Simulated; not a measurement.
# VPt3, r2SCAN +U with spin-orbit coupling: a self-consistent calculation at fixed positions

Program: an electronic-structure code (development build), plane waves with its own PAW datasets. The cell is a known structure type with other elements put in, at an estimated volume. It was generated, and needn't be a real material.

## Input

Lengths are in Å, energies in eV and positions fractional. Keys for the starting density, mixing and convergence are left out.

```yaml
crystal:
  lattice:
    - [3.868369, 0.0, 0.0]
    - [0.0, 3.868369, 0.0]
    - [0.0, 0.0, 3.868369]
  atoms:
    - { symbol: V, position: [0.0, 0.0, 0.0], spin: 2, spin_axis: [0.45763, -0.26988, 0.8472] }
    - { symbol: Pt, position: [0.0, 0.5, 0.5] }
    - { symbol: Pt, position: [0.5, 0.0, 0.5] }
    - { symbol: Pt, position: [0.5, 0.5, 0.0] }
kpoints:
  mp_grid: { grid: [5, 5, 5], shift: [0.0, 0.0, 0.0] }
magnetization:
  noncollinear: true
  spin_orbit: true
scf:
  occupations: { method: methfessel_paxton, width: 0.09 }
hamiltonian:
  pseudopotentials: { kind: paw_fr }
  xc: r2scan
  hubbard:
    projectors: all-electron-ortho-atomic
    sites: [{ species: V, l: d, u_eff: 4.79 }]
basis:
  ecutwfc: 500
```

## Result

- Free energy: -40450.7099 eV per cell, -10112.6775 eV per atom (its zero depends on the PAW datasets)
- Energy extrapolated to zero smearing: -40450.7096 eV per cell
- Valence electrons: 67
- k-points at the start of the run: 63
- Spin: spinor wavefunctions
- Total spin moment of the cell: about (1.1, -0.7, 2.1) μB

Electrons near each atom are the smooth valence density's integral over a sphere (radii in Å: V 1.40, Pt 1.40). The spheres may overlap, only waves up to 11 Å⁻¹ are summed, and the values aren't ionic charges. The spin moments are the program's own, under a smooth weight round each atom that overlaps its neighbours', so an atom can show some of a neighbour's spin and they needn't add up to the total.

| Atom | Electrons | Spin moment (x, y, z), μB |
|---|---|---|
| V 1 | 12.22 | 1.02, -0.60, 1.89 |
| Pt 2 | 17.26 | -0.01, 0.00, -0.02 |
| Pt 3 | 17.26 | -0.01, 0.00, -0.01 |
| Pt 4 | 17.26 | -0.01, 0.00, -0.02 |

Eigenvalues of the Hubbard occupation matrices (spin and orbital together):

- V 1 3d: 0.08 0.08 0.09 0.11 0.11 0.15 0.16 0.93 0.96 0.96

Long-wave Fourier components of the smooth valence density, as its integral over the cell times exp(-iG·r), in electrons:

| h k l | d, Å | Re | Im |
|---|---|---|---|
| 0 0 1 | 3.868 | -3.42 | 0.00 |
| 0 1 0 | 3.868 | -3.42 | 0.00 |
| 1 0 0 | 3.868 | -3.42 | 0.00 |
| 0 1 1 | 2.735 | -2.14 | 0.00 |
| 0 1 -1 | 2.735 | -2.15 | 0.00 |
| 1 0 1 | 2.735 | -2.15 | 0.00 |
| 1 0 -1 | 2.735 | -2.14 | 0.00 |
| 1 1 0 | 2.735 | -2.14 | 0.00 |
| 1 -1 0 | 2.735 | -2.15 | 0.00 |
| 1 1 1 | 2.233 | 29.3 | 0.00 |
| 1 1 -1 | 2.233 | 29.3 | 0.00 |
| 1 -1 1 | 2.233 | 29.3 | 0.00 |
| 1 -1 -1 | 2.233 | 29.3 | 0.00 |
| 0 0 2 | 1.934 | 23.5 | 0.00 |

This state isn't known to be the ground state.
